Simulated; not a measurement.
# Co2O6Bi2, PBE +U: a self-consistent calculation at fixed positions

Program: an electronic-structure code (development build), plane waves with its own PAW datasets. The cell is a known structure type with other elements put in, at an estimated volume. It was generated, and needn't be a real material.

## Input

Lengths are in Å, energies in eV and positions fractional. Keys for the starting density, mixing and convergence are left out.

```yaml
crystal:
  lattice:
    - [0.0, 3.91996336, 3.91996336]
    - [3.91996336, 0.0, 3.91996336]
    - [3.91996336, 3.91996336, 0.0]
  symmetry: { detect: false, time_reversal: true }
  atoms:
    - { symbol: Co, position: [0.0, 0.0, 0.0], spin: 4.0 }
    - { symbol: Co, position: [0.5, 0.5, 0.5], spin: 4.0 }
    - { symbol: O, position: [0.75, 0.25, 0.25] }
    - { symbol: O, position: [0.25, 0.75, 0.75] }
    - { symbol: O, position: [0.25, 0.75, 0.25] }
    - { symbol: O, position: [0.75, 0.25, 0.75] }
    - { symbol: O, position: [0.25, 0.25, 0.75] }
    - { symbol: O, position: [0.75, 0.75, 0.25] }
    - { symbol: Bi, position: [0.25, 0.25, 0.25] }
    - { symbol: Bi, position: [0.75, 0.75, 0.75] }
kpoints:
  mp_grid: { grid: [4, 4, 4], shift: [0.0, 0.0, 0.0] }
magnetization:
  spin_polarized: true
scf:
  occupations: { method: fermi_dirac }
hamiltonian:
  pseudopotentials: { kind: paw }
  xc: pbe
  hubbard:
    projectors: all-electron-ortho-atomic
    sites: [{ species: Co, l: d, u_eff: 4.6 }]
basis:
  ecutwfc: 420
```

## Result

- Free energy: -38439.5075 eV per cell, -3843.9507 eV per atom (its zero depends on the PAW datasets)
- Energy extrapolated to zero smearing: -38439.4788 eV per cell
- Valence electrons: 100
- k-points at the start of the run: 36
- Spin: collinear
- Total spin moment of the cell: about 4.0 μB

Electrons near each atom are the smooth valence density's integral over a sphere (radii in Å: Co 1.39, O 0.95, Bi 1.40). The spheres may overlap, only waves up to 11 Å⁻¹ are summed, and the values aren't ionic charges. The spin moments are the program's own, from other spheres that don't overlap.

| Atom | Electrons | Spin moment, μB |
|---|---|---|
| Co 1 | 17.29 | 2.06 |
| Co 2 | 17.29 | 2.06 |
| O 3 | 5.61 | -0.08 |
| O 4 | 5.61 | -0.08 |
| O 5 | 5.61 | -0.08 |
| O 6 | 5.61 | -0.08 |
| O 7 | 5.61 | -0.08 |
| O 8 | 5.61 | -0.08 |
| Bi 9 | 12.33 | 0.01 |
| Bi 10 | 12.33 | 0.01 |

Long-wave Fourier components of the smooth valence density, as the integral over the cell of the density times exp(-iG·r), in electrons:

| h k l | d, Å | Re | Im |
|---|---|---|---|
| 0 1 1 | 3.920 | 18.3 | 0.00 |
| 1 0 1 | 3.920 | 18.3 | 0.00 |
| 1 1 0 | 3.920 | 18.3 | 0.00 |
| 0 1 -1 | 2.772 | 29.6 | 0.00 |
| 1 0 -1 | 2.772 | 29.6 | 0.00 |
| 1 1 2 | 2.772 | 29.6 | 0.00 |
| 1 2 1 | 2.772 | 29.6 | 0.00 |
| 1 -1 0 | 2.772 | 29.5 | 0.00 |
| 2 1 1 | 2.772 | 29.6 | 0.00 |
| 0 1 2 | 2.364 | 0.04 | 0.00 |
| 0 2 1 | 2.364 | -0.04 | 0.00 |
| 1 0 2 | 2.364 | 0.04 | 0.00 |
| 1 -1 1 | 2.364 | 0.04 | 0.00 |
| 1 -1 -1 | 2.364 | 0.04 | 0.00 |

This state isn't known to be the ground state.
